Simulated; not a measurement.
# Tb4Pd4In2, r2SCAN: a self-consistent calculation at fixed positions

Program: an electronic-structure code (development build), plane waves with its own PAW datasets. The cell is a known structure type with other elements put in, then strained and with its atoms displaced. It was generated, and needn't be a real material.

## Input

Lengths are in Å, energies in eV and positions fractional. Keys for the starting density, mixing and convergence are left out.

```yaml
crystal:
  lattice:
    - [0.044141, 5.888562, -0.005956]
    - [5.065864, -2.905929, -0.036111]
    - [1.966244, 0.022332, -7.917032]
  atoms:
    - { symbol: Tb, position: [0.491053, 0.715952, 0.643403] }
    - { symbol: Tb, position: [0.748269, 0.290287, 0.851171] }
    - { symbol: Tb, position: [0.521772, 0.326907, 0.341585] }
    - { symbol: Tb, position: [0.233779, 0.716698, 0.127326] }
    - { symbol: Pd, position: [0.309246, 0.2739, 0.9661] }
    - { symbol: Pd, position: [0.990968, 0.753308, 0.471975] }
    - { symbol: Pd, position: [0.716216, 0.740105, 0.00687] }
    - { symbol: Pd, position: [0.002597, 0.260578, 0.494472] }
    - { symbol: In, position: [0.096412, 0.970519, 0.765509] }
    - { symbol: In, position: [0.831091, 0.970283, 0.247724] }
kpoints:
  mp_grid: { grid: [4, 4, 3], shift: [0.5, 0.5, 0.0] }
magnetization:
  spin_polarized: false
scf:
  occupations: { method: fermi_dirac }
  lower_state_search: standard
hamiltonian:
  pseudopotentials: { kind: paw }
  xc: r2scan
basis:
  ecutwfc: 500
```

## Result

- Free energy: -78979.0292 eV per cell, -7897.9029 eV per atom (its zero depends on the PAW datasets)
- Energy extrapolated to zero smearing: -78978.6777 eV per cell
- Valence electrons: 174
- k-points at the start of the run: 24
- Spin: not polarised

Electrons near each atom are the smooth valence density's integral over a sphere (radii in Å: Tb 1.40, Pd 1.40, In 1.40). The spheres may overlap, only waves up to 11 Å⁻¹ are summed, and the values aren't ionic charges.

| Atom | Electrons |
|---|---|
| Tb 1 | 16.73 |
| Tb 2 | 16.78 |
| Tb 3 | 16.74 |
| Tb 4 | 16.75 |
| Pd 5 | 17.43 |
| Pd 6 | 17.38 |
| Pd 7 | 17.51 |
| Pd 8 | 17.30 |
| In 9 | 11.69 |
| In 10 | 11.73 |

Long-wave Fourier components of the smooth valence density, as its integral over the cell times exp(-iG·r), in electrons:

| h k l | d, Å | Re | Im |
|---|---|---|---|
| 0 0 1 | 7.902 | 3.37 | -0.20 |
| 1 0 0 | 5.087 | 6.39 | 5.86 |
| 1 -1 0 | 5.024 | 22.1 | -2.12 |
| 0 1 0 | 4.928 | -0.87 | 5.60 |
| 0 1 1 | 4.744 | 5.62 | 2.67 |
| 1 0 1 | 4.554 | -20.9 | -3.38 |
| 1 -1 -1 | 4.502 | 11.6 | -4.02 |
| 1 0 -1 | 4.045 | -16.3 | -0.72 |
| 1 -1 1 | 4.018 | 1.01 | -4.72 |
| 0 0 2 | 3.951 | 21.8 | 10.5 |
| 0 1 -1 | 3.781 | -4.96 | -1.33 |
| 0 1 2 | 3.542 | 34.1 | -0.13 |
| 1 0 2 | 3.337 | -4.96 | -0.19 |
| 1 -1 -2 | 3.313 | -18.6 | -5.68 |

This state isn't known to be the ground state.
